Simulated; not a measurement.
# Os2, r2SCAN: a self-consistent calculation at fixed positions

Program: an electronic-structure code (development build), plane waves with its own PAW datasets. The cell is strained, with displaced atoms. It was generated, and needn't be a real material.

## Input

Lengths are in Å, energies in eV and positions fractional. Keys for the starting density, mixing and convergence are left out.

```yaml
crystal:
  lattice:
    - [1.334008, 2.295229, -0.011896]
    - [-1.406479, 2.33707, -0.071606]
    - [0.094284, -0.076125, 4.336916]
  atoms:
    - { symbol: Os, position: [0.328781, 0.360892, 0.254996] }
    - { symbol: Os, position: [0.668314, 0.668561, 0.757254] }
kpoints:
  mp_grid: { grid: [8, 7, 4], shift: [0.0, 0.0, 0.0] }
magnetization:
  spin_polarized: false
scf:
  occupations: { method: fermi_dirac, width: 0.0719 }
  lower_state_search: "off"
hamiltonian:
  pseudopotentials: { kind: paw }
  xc: r2scan
basis:
  ecutwfc: 500
```

## Result

- Free energy: -22795.0992 eV per cell, -11397.5496 eV per atom (its zero depends on the PAW datasets)
- Energy extrapolated to zero smearing: -22795.0858 eV per cell
- Valence electrons: 32
- k-points at the start of the run: 114
- Spin: not polarised

Electrons near each atom are the smooth valence density's integral over a sphere (radii in Å: Os 1.40). The spheres may overlap, only waves up to 11 Å⁻¹ are summed, and the values aren't ionic charges.

| Atom | Electrons |
|---|---|
| Os 1 | 15.29 |
| Os 2 | 15.29 |

Long-wave Fourier components of the smooth valence density, as its integral over the cell times exp(-iG·r), in electrons:

| h k l | d, Å | Re | Im |
|---|---|---|---|
| 0 0 1 | 4.332 | 0.17 | -0.01 |
| 0 1 0 | 2.388 | -7.73 | 0.72 |
| 1 0 0 | 2.326 | -6.32 | -0.06 |
| 1 1 0 | 2.314 | -5.77 | 0.48 |
| 0 0 2 | 2.166 | -11.6 | 0.90 |
| 0 1 -1 | 2.142 | 9.39 | -0.51 |
| 1 1 -1 | 2.071 | -9.69 | 0.44 |
| 1 0 1 | 2.066 | -9.44 | 0.28 |
| 0 1 1 | 2.044 | -8.63 | 1.14 |
| 1 0 -1 | 2.033 | 9.08 | 0.43 |
| 1 1 1 | 2.013 | 9.04 | -1.11 |
| 0 1 -2 | 1.650 | 3.86 | -0.06 |
| 1 1 -2 | 1.609 | 2.72 | -0.02 |
| 1 0 2 | 1.600 | 2.89 | -0.20 |

This state isn't known to be the ground state.
